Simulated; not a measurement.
# Cs2Ni2Br6, PBE: a self-consistent calculation at fixed positions

Program: an electronic-structure code (development build), plane waves with its own PAW datasets. The cell is disordered. It was generated, and needn't be a real material.

## Input

Lengths are in Å, energies in eV and positions fractional. Keys for the starting density, mixing and convergence are left out.

```yaml
crystal:
  lattice:
    - [7.487723, 0.689355, -0.699285]
    - [0.115217, 6.203304, 0.355787]
    - [-0.720398, 0.154649, 6.780504]
  atoms:
    - { symbol: Cs, position: [0.680579, 0.833511, 0.120842] }
    - { symbol: Cs, position: [0.135743, 0.667248, 0.610913] }
    - { symbol: Ni, position: [0.884351, 0.235074, 0.811165] }
    - { symbol: Ni, position: [0.527187, 0.369462, 0.915026] }
    - { symbol: Br, position: [0.981656, 0.349061, 0.195905] }
    - { symbol: Br, position: [0.252744, 0.108951, 0.880008] }
    - { symbol: Br, position: [0.325864, 0.1368, 0.283936] }
    - { symbol: Br, position: [0.61556, 0.031102, 0.595684] }
    - { symbol: Br, position: [0.650609, 0.588947, 0.613181] }
    - { symbol: Br, position: [0.292454, 0.56891, 0.155097] }
kpoints:
  mp_grid: { grid: [3, 3, 3], shift: [0.0, 0.0, 0.5] }
magnetization:
  spin_polarized: false
scf:
  occupations: { method: fermi_dirac }
  lower_state_search: "off"
hamiltonian:
  pseudopotentials: { kind: paw }
  xc: pbe
basis:
  ecutwfc: 420
```

## Result

- Free energy: -39721.1621 eV per cell, -3972.1162 eV per atom (its zero depends on the PAW datasets)
- Energy extrapolated to zero smearing: -39720.9348 eV per cell
- Valence electrons: 96
- k-points at the start of the run: 14
- Spin: not polarised

Electrons near each atom are the smooth valence density's integral over a sphere (radii in Å: Cs 1.40, Ni 1.38, Br 1.40). The spheres may overlap, only waves up to 11 Å⁻¹ are summed, and the values aren't ionic charges.

| Atom | Electrons |
|---|---|
| Cs 1 | 6.69 |
| Cs 2 | 6.69 |
| Ni 3 | 16.98 |
| Ni 4 | 16.94 |
| Br 5 | 6.05 |
| Br 6 | 6.05 |
| Br 7 | 6.02 |
| Br 8 | 5.99 |
| Br 9 | 6.02 |
| Br 10 | 6.05 |

Long-wave Fourier components of the smooth valence density, as the integral over the cell of the density times exp(-iG·r), in electrons:

| h k l | d, Å | Re | Im |
|---|---|---|---|
| 1 0 0 | 7.352 | -8.91 | 7.62 |
| 0 0 1 | 6.656 | 19.6 | 18.8 |
| 0 1 0 | 6.149 | -9.47 | -25.5 |
| 1 0 -1 | 5.529 | 7.03 | 0.52 |
| 1 1 0 | 5.029 | 10.6 | -2.04 |
| 0 1 1 | 4.761 | 9.23 | -20.7 |
| 1 0 1 | 4.498 | -20.4 | 3.91 |
| 1 -1 0 | 4.457 | -1.97 | 3.50 |
| 0 1 -1 | 4.307 | -22.7 | -16.3 |
| 1 1 -1 | 4.129 | 8.04 | -21.6 |
| 1 -1 -1 | 4.094 | 6.21 | 3.29 |
| 1 1 1 | 3.905 | 15.2 | 20.6 |
| 2 0 0 | 3.676 | 5.76 | 1.09 |
| 2 0 -1 | 3.539 | 9.53 | 0.33 |

This state isn't known to be the ground state. Spin polarisation was switched off, and a magnetic state may lie much lower.
